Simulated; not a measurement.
# Cd4NaAs3, PBE: a self-consistent calculation at fixed positions

Program: an electronic-structure code (development build), plane waves with its own PAW datasets. The cell is a crystal's, with a point defect. It was generated, and needn't be a real material.

## Input

Lengths are in Å, energies in eV and positions fractional. Keys for the starting density, mixing and convergence are left out.

```yaml
crystal:
  lattice:
    - [2.284838, 3.931837, -0.010271]
    - [-2.276926, 3.927269, -0.023781]
    - [0.031411, -2.669252, 11.516811]
  atoms:
    - { symbol: Cd, position: [0.490859, 0.482175, 0.490948] }
    - { symbol: Na, position: [0.131271, 0.050799, 0.279103] }
    - { symbol: Cd, position: [0.874241, 0.828254, 0.723675] }
    - { symbol: Cd, position: [0.325141, 0.293349, 0.915581] }
    - { symbol: Cd, position: [0.659029, 0.729433, 0.096546] }
    - { symbol: As, position: [0.203559, 0.261952, 0.662169] }
    - { symbol: As, position: [0.726393, 0.739574, 0.318499] }
    - { symbol: As, position: [0.988156, 0.018412, 0.002493] }
kpoints:
  mp_grid: { grid: [5, 5, 2], shift: [0.5, 0.0, 0.5] }
magnetization:
  spin_polarized: false
scf:
  occupations: { method: fermi_dirac }
  lower_state_search: "off"
hamiltonian:
  pseudopotentials: { kind: paw }
  xc: pbe
basis:
  ecutwfc: 420
```

## Result

- Free energy: -49071.6371 eV per cell, -6133.9546 eV per atom (its zero depends on the PAW datasets)
- Energy extrapolated to zero smearing: -49071.6010 eV per cell
- Valence electrons: 134
- k-points at the start of the run: 25
- Spin: not polarised

Electrons near each atom are the smooth valence density's integral over a sphere (radii in Å: Cd 1.40, Na 1.40, As 1.40). The spheres may overlap, only waves up to 11 Å⁻¹ are summed, and the values aren't ionic charges.

| Atom | Electrons |
|---|---|
| Cd 1 | 18.47 |
| Na 2 | 8.54 |
| Cd 3 | 18.82 |
| Cd 4 | 18.67 |
| Cd 5 | 18.74 |
| As 6 | 14.09 |
| As 7 | 14.00 |
| As 8 | 14.01 |

Long-wave Fourier components of the smooth valence density, as its integral over the cell times exp(-iG·r), in electrons:

| h k l | d, Å | Re | Im |
|---|---|---|---|
| 0 0 1 | 11.505 | 9.30 | 7.05 |
| 0 0 2 | 5.753 | 6.63 | -4.09 |
| 1 0 0 | 3.924 | -1.80 | 5.24 |
| 0 1 0 | 3.912 | 2.59 | 8.75 |
| 1 1 -1 | 3.908 | 19.9 | 5.67 |
| 0 1 -1 | 3.851 | -0.94 | -0.51 |
| 1 0 -1 | 3.849 | -7.84 | -11.4 |
| 0 0 3 | 3.835 | 26.1 | -5.84 |
| 1 1 0 | 3.824 | -20.5 | 5.80 |
| 1 0 1 | 3.592 | 27.5 | 12.5 |
| 1 1 -2 | 3.588 | 41.5 | -7.51 |
| 0 1 1 | 3.573 | 39.2 | -0.45 |
| 0 1 -2 | 3.437 | -30.8 | -13.7 |
| 1 0 -2 | 3.426 | -34.5 | -3.30 |

This state isn't known to be the ground state.
